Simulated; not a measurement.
# Ag5Ba2LaS6, r2SCAN: a self-consistent calculation at fixed positions

Program: an electronic-structure code (development build), plane waves with its own PAW datasets. The cell is disordered. It was generated, and needn't be a real material.

## Input

Lengths are in Å, energies in eV and positions fractional. Keys for the starting density, mixing and convergence are left out.

```yaml
crystal:
  lattice:
    - [6.169253, -0.0722, -0.941735]
    - [0.042042, 7.235, -0.342855]
    - [0.530977, 0.878716, 7.549787]
  atoms:
    - { symbol: Ag, position: [0.121007, 0.154722, 0.490303] }
    - { symbol: Ag, position: [0.432586, 0.759979, 0.895785] }
    - { symbol: Ag, position: [0.479088, 0.593898, 0.56803] }
    - { symbol: Ba, position: [0.805917, 0.437027, 0.906453] }
    - { symbol: Ba, position: [0.085299, 0.003093, 0.089569] }
    - { symbol: La, position: [0.624815, 0.96527, 0.360946] }
    - { symbol: S, position: [0.740204, 0.322904, 0.522189] }
    - { symbol: S, position: [0.327908, 0.65173, 0.236036] }
    - { symbol: S, position: [0.696636, 0.569628, 0.26011] }
    - { symbol: S, position: [0.954972, 0.811861, 0.752015] }
    - { symbol: Ag, position: [0.029156, 0.635956, 0.474695] }
    - { symbol: Ag, position: [0.287093, 0.330291, 0.799328] }
    - { symbol: S, position: [0.53751, 0.093707, 0.986606] }
    - { symbol: S, position: [0.714952, 0.067183, 0.732099] }
kpoints:
  mp_grid: { grid: [3, 3, 3], shift: [0.0, 0.5, 0.0] }
magnetization:
  spin_polarized: false
scf:
  occupations: { method: fermi_dirac }
  lower_state_search: "off"
hamiltonian:
  pseudopotentials: { kind: paw }
  xc: r2scan
basis:
  ecutwfc: 500
```

## Result

- Free energy: -61653.1823 eV per cell, -4403.7987 eV per atom (its zero depends on the PAW datasets)
- Energy extrapolated to zero smearing: -61653.0909 eV per cell
- Valence electrons: 162
- k-points at the start of the run: 14
- Spin: not polarised

Electrons near each atom are the smooth valence density's integral over a sphere (radii in Å: Ag 1.40, Ba 1.40, La 1.40, S 1.32). The spheres may overlap, only waves up to 11 Å⁻¹ are summed, and the values aren't ionic charges.

| Atom | Electrons |
|---|---|
| Ag 1 | 17.98 |
| Ag 2 | 17.95 |
| Ag 3 | 18.08 |
| Ba 4 | 7.42 |
| Ba 5 | 7.41 |
| La 6 | 8.15 |
| S 7 | 5.31 |
| S 8 | 5.30 |
| S 9 | 5.32 |
| S 10 | 5.27 |
| Ag 11 | 17.99 |
| Ag 12 | 18.02 |
| S 13 | 5.45 |
| S 14 | 5.35 |

Long-wave Fourier components of the smooth valence density, as the integral over the cell of the density times exp(-iG·r), in electrons:

| h k l | d, Å | Re | Im |
|---|---|---|---|
| 0 0 1 | 7.575 | -24.4 | 25.5 |
| 0 1 0 | 7.226 | -13.4 | 11.0 |
| 1 0 0 | 6.220 | -9.69 | -19.4 |
| 0 1 1 | 5.419 | 21.3 | -11.0 |
| 0 1 -1 | 5.057 | 5.74 | 11.5 |
| 1 0 -1 | 5.014 | -31.7 | 14.2 |
| 1 1 0 | 4.731 | 3.32 | -12.6 |
| 1 -1 0 | 4.698 | 13.8 | 17.5 |
| 1 0 1 | 4.624 | -8.33 | -12.9 |
| 1 -1 -1 | 4.199 | -0.19 | -11.1 |
| 1 1 -1 | 4.044 | 3.94 | -3.76 |
| 1 1 1 | 3.982 | -4.08 | -5.00 |
| 1 -1 1 | 3.814 | -23.3 | 12.6 |
| 0 0 2 | 3.788 | 25.4 | 22.2 |

This state isn't known to be the ground state.
